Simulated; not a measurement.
# PtSn, PBEsol: a self-consistent calculation at fixed positions

Program: an electronic-structure code (development build), plane waves with its own PAW datasets. The cell is a known structure type with other elements put in, then strained and with its atoms displaced. It was generated, and needn't be a real material.

## Input

Lengths are in Å, energies in eV and positions fractional. Keys for the starting density, mixing and convergence are left out.

```yaml
crystal:
  lattice:
    - [3.297359, 0.004767, 0.032501]
    - [0.004767, 3.226317, 0.0041]
    - [0.042033, 0.005302, 4.152342]
  atoms:
    - { symbol: Pt, position: [0.522745, 0.574988, 0.46705] }
    - { symbol: Sn, position: [0.060606, 0.012049, 0.993613] }
kpoints:
  mp_grid: { grid: [6, 6, 4], shift: [0.0, 0.0, 0.5] }
magnetization:
  spin_polarized: false
scf:
  occupations: { method: cold, width: 0.0952 }
  lower_state_search: "off"
hamiltonian:
  pseudopotentials: { kind: paw }
  xc: pbesol
basis:
  ecutwfc: 420
```

## Result

- Free energy: -18333.4906 eV per cell, -9166.7453 eV per atom (its zero depends on the PAW datasets)
- Energy extrapolated to zero smearing: -18333.4906 eV per cell
- Valence electrons: 32
- k-points at the start of the run: 72
- Spin: not polarised

Electrons near each atom are the smooth valence density's integral over a sphere (radii in Å: Pt 1.40, Sn 1.40). The spheres may overlap, only waves up to 11 Å⁻¹ are summed, and the values aren't ionic charges.

| Atom | Electrons |
|---|---|
| Pt 1 | 16.75 |
| Sn 2 | 12.09 |

Long-wave Fourier components of the smooth valence density, as its integral over the cell times exp(-iG·r), in electrons:

| h k l | d, Å | Re | Im |
|---|---|---|---|
| 0 0 1 | 4.152 | -3.27 | -2.42 |
| 1 0 0 | 3.297 | -3.55 | -1.58 |
| 0 1 0 | 3.226 | -1.73 | 4.62 |
| 1 0 1 | 2.607 | 16.0 | -1.74 |
| 1 0 -1 | 2.557 | 14.9 | -5.98 |
| 0 1 1 | 2.551 | 15.7 | -2.62 |
| 0 1 -1 | 2.544 | 13.9 | -6.53 |
| 1 1 0 | 2.309 | 12.1 | -7.37 |
| 1 -1 0 | 2.303 | 13.5 | 0.73 |
| 0 0 2 | 2.076 | 11.6 | 3.18 |
| 1 1 1 | 2.032 | -1.12 | 0.43 |
| 1 -1 1 | 2.024 | -0.45 | -4.70 |
| 1 1 -1 | 2.005 | 0.25 | 2.18 |
| 1 -1 -1 | 2.003 | -1.41 | -2.55 |

This state isn't known to be the ground state.
